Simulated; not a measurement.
# Ba2Bi2Ir6, a composed functional: a self-consistent calculation at fixed positions

Program: an electronic-structure code (development build), plane waves with its own PAW datasets. The cell is a known structure type with other elements put in, at an estimated volume. It was generated, and needn't be a real material.

## Input

Lengths are in Å, energies in eV and positions fractional. Keys for the starting density, mixing and convergence are left out.

```yaml
crystal:
  lattice:
    - [3.31760354, 1.91541882, 5.38284288]
    - [-3.31760354, 1.91541882, 5.38284288]
    - [0.0, -3.83083662, 5.38284288]
  atoms:
    - { symbol: Ba, position: [0.2503, 0.2503, 0.2503] }
    - { symbol: Ba, position: [0.7497, 0.7497, 0.7497] }
    - { symbol: Bi, position: [0.0, 0.0, 0.0] }
    - { symbol: Bi, position: [0.5, 0.5, 0.5] }
    - { symbol: Ir, position: [0.7936, 0.7001, 0.2629] }
    - { symbol: Ir, position: [0.2629, 0.7936, 0.7001] }
    - { symbol: Ir, position: [0.7001, 0.2629, 0.7936] }
    - { symbol: Ir, position: [0.2064, 0.2999, 0.7371] }
    - { symbol: Ir, position: [0.7371, 0.2064, 0.2999] }
    - { symbol: Ir, position: [0.2999, 0.7371, 0.2064] }
kpoints:
  mp_grid: { grid: [4, 4, 4], shift: [0.5, 0.5, 0.5] }
magnetization:
  spin_polarized: false
scf:
  occupations: { method: fermi_dirac }
  lower_state_search: "off"
hamiltonian:
  pseudopotentials: { kind: paw }
  xc: { exchange: { b88: 0.59, slater: 0.41 }, correlation: lyp }
basis:
  ecutwfc: 420
```

## Result

- Free energy: -106964.9161 eV per cell, -10696.4916 eV per atom (its zero depends on the PAW datasets)
- Energy extrapolated to zero smearing: -106964.7919 eV per cell
- Valence electrons: 152
- k-points at the start of the run: 12
- Spin: not polarised

Electrons near each atom are the smooth valence density's integral over a sphere (radii in Å: Ba 1.40, Bi 1.40, Ir 1.40). The spheres may overlap, only waves up to 11 Å⁻¹ are summed, and the values aren't ionic charges.

| Atom | Electrons |
|---|---|
| Ba 1 | 7.51 |
| Ba 2 | 7.51 |
| Bi 3 | 14.08 |
| Bi 4 | 14.41 |
| Ir 5 | 16.26 |
| Ir 6 | 16.26 |
| Ir 7 | 16.26 |
| Ir 8 | 16.26 |
| Ir 9 | 16.26 |
| Ir 10 | 16.26 |

Long-wave Fourier components of the smooth valence density, as its integral over the cell times exp(-iG·r), in electrons:

| h k l | d, Å | Re | Im |
|---|---|---|---|
| 0 0 1 | 5.414 | -3.44 | 0.00 |
| 0 1 0 | 5.414 | -3.44 | 0.00 |
| 1 0 0 | 5.414 | -3.44 | 0.00 |
| 1 1 1 | 5.383 | 3.63 | 0.00 |
| 0 1 1 | 4.682 | 34.5 | 0.00 |
| 1 0 1 | 4.682 | 34.5 | 0.00 |
| 1 1 0 | 4.682 | 34.5 | 0.00 |
| 0 1 -1 | 3.318 | 1.97 | 0.00 |
| 1 0 -1 | 3.318 | 1.97 | 0.00 |
| 1 -1 0 | 3.318 | 1.97 | 0.00 |
| 1 1 2 | 3.303 | 5.15 | 0.00 |
| 1 2 1 | 3.303 | 5.15 | 0.00 |
| 2 1 1 | 3.303 | 5.15 | 0.00 |
| 1 1 -1 | 2.829 | -0.26 | 0.00 |

This state isn't known to be the ground state.
